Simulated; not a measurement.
# Rb2Co2F12, a composed functional: a self-consistent calculation at fixed positions

Program: an electronic-structure code (development build), plane waves with its own PAW datasets. The cell is a known structure type with other elements put in, then strained and with its atoms displaced. It was generated, and needn't be a real material.

## Input

Lengths are in Å, energies in eV and positions fractional. Keys for the starting density, mixing and convergence are left out.

```yaml
crystal:
  lattice:
    - [3.956451, 5.82613, 0.131085]
    - [3.768057, -5.700038, -0.039854]
    - [-0.066434, -0.083313, -5.709276]
  atoms:
    - { symbol: Rb, position: [0.256751, 0.753921, 0.549715] }
    - { symbol: Rb, position: [0.735708, 0.234079, 0.472228] }
    - { symbol: Co, position: [0.517292, 0.00038, 0.014895] }
    - { symbol: Co, position: [0.990719, 0.49722, 0.998607] }
    - { symbol: F, position: [0.420291, 0.573908, 0.846025] }
    - { symbol: F, position: [0.058462, 0.902245, 0.882204] }
    - { symbol: F, position: [0.548152, 0.41287, 0.160623] }
    - { symbol: F, position: [0.960592, 0.071542, 0.161846] }
    - { symbol: F, position: [0.664702, 0.939448, 0.772196] }
    - { symbol: F, position: [0.807685, 0.564927, 0.773896] }
    - { symbol: F, position: [0.921886, 0.692422, 0.26205] }
    - { symbol: F, position: [0.574791, 0.820004, 0.232516] }
    - { symbol: F, position: [0.304808, 0.097441, 0.21428] }
    - { symbol: F, position: [0.171497, 0.437245, 0.238346] }
    - { symbol: F, position: [0.072458, 0.34569, 0.770178] }
    - { symbol: F, position: [0.448076, 0.19074, 0.778426] }
kpoints:
  mp_grid: { grid: [3, 3, 3], shift: [0.0, 0.5, 0.5] }
magnetization:
  spin_polarized: false
scf:
  occupations: { method: fermi_dirac, width: 0.0437 }
  lower_state_search: "off"
hamiltonian:
  pseudopotentials: { kind: paw }
  xc: { exchange: r2scan, correlation: pbesol }
basis:
  ecutwfc: 500
```

## Result

- Free energy: -26555.1103 eV per cell, -1659.6944 eV per atom (its zero depends on the PAW datasets)
- Energy extrapolated to zero smearing: -26554.9937 eV per cell
- Valence electrons: 136
- k-points at the start of the run: 14
- Spin: not polarised

Electrons near each atom are the smooth valence density's integral over a sphere (radii in Å: Rb 1.40, Co 1.39, F 0.96). The spheres may overlap, only waves up to 11 Å⁻¹ are summed, and the values aren't ionic charges.

| Atom | Electrons |
|---|---|
| Rb 1 | 7.51 |
| Rb 2 | 7.52 |
| Co 3 | 16.28 |
| Co 4 | 16.18 |
| F 5 | 6.44 |
| F 6 | 6.42 |
| F 7 | 6.41 |
| F 8 | 6.40 |
| F 9 | 6.63 |
| F 10 | 6.58 |
| F 11 | 6.54 |
| F 12 | 6.62 |
| F 13 | 6.49 |
| F 14 | 6.58 |
| F 15 | 6.61 |
| F 16 | 6.59 |

Long-wave Fourier components of the smooth valence density, as its integral over the cell times exp(-iG·r), in electrons:

| h k l | d, Å | Re | Im |
|---|---|---|---|
| 1 0 0 | 6.510 | -0.98 | 1.50 |
| 0 1 0 | 6.319 | -0.83 | -0.48 |
| 1 -1 0 | 5.759 | -26.7 | 0.54 |
| 0 0 1 | 5.706 | 38.1 | -1.60 |
| 1 0 -1 | 4.369 | 2.37 | 1.28 |
| 0 1 -1 | 4.241 | 1.80 | 2.87 |
| 0 1 1 | 4.229 | 0.23 | -4.49 |
| 1 0 1 | 4.218 | -1.77 | -1.48 |
| 1 -1 -1 | 4.113 | -6.53 | 5.02 |
| 1 -1 1 | 3.996 | -7.91 | -6.18 |
| 1 1 0 | 3.860 | -30.1 | 4.75 |
| 2 -1 0 | 3.483 | 3.05 | -6.06 |
| 1 -2 0 | 3.394 | 2.16 | 0.16 |
| 2 0 0 | 3.255 | 32.8 | -4.52 |

This state isn't known to be the ground state.
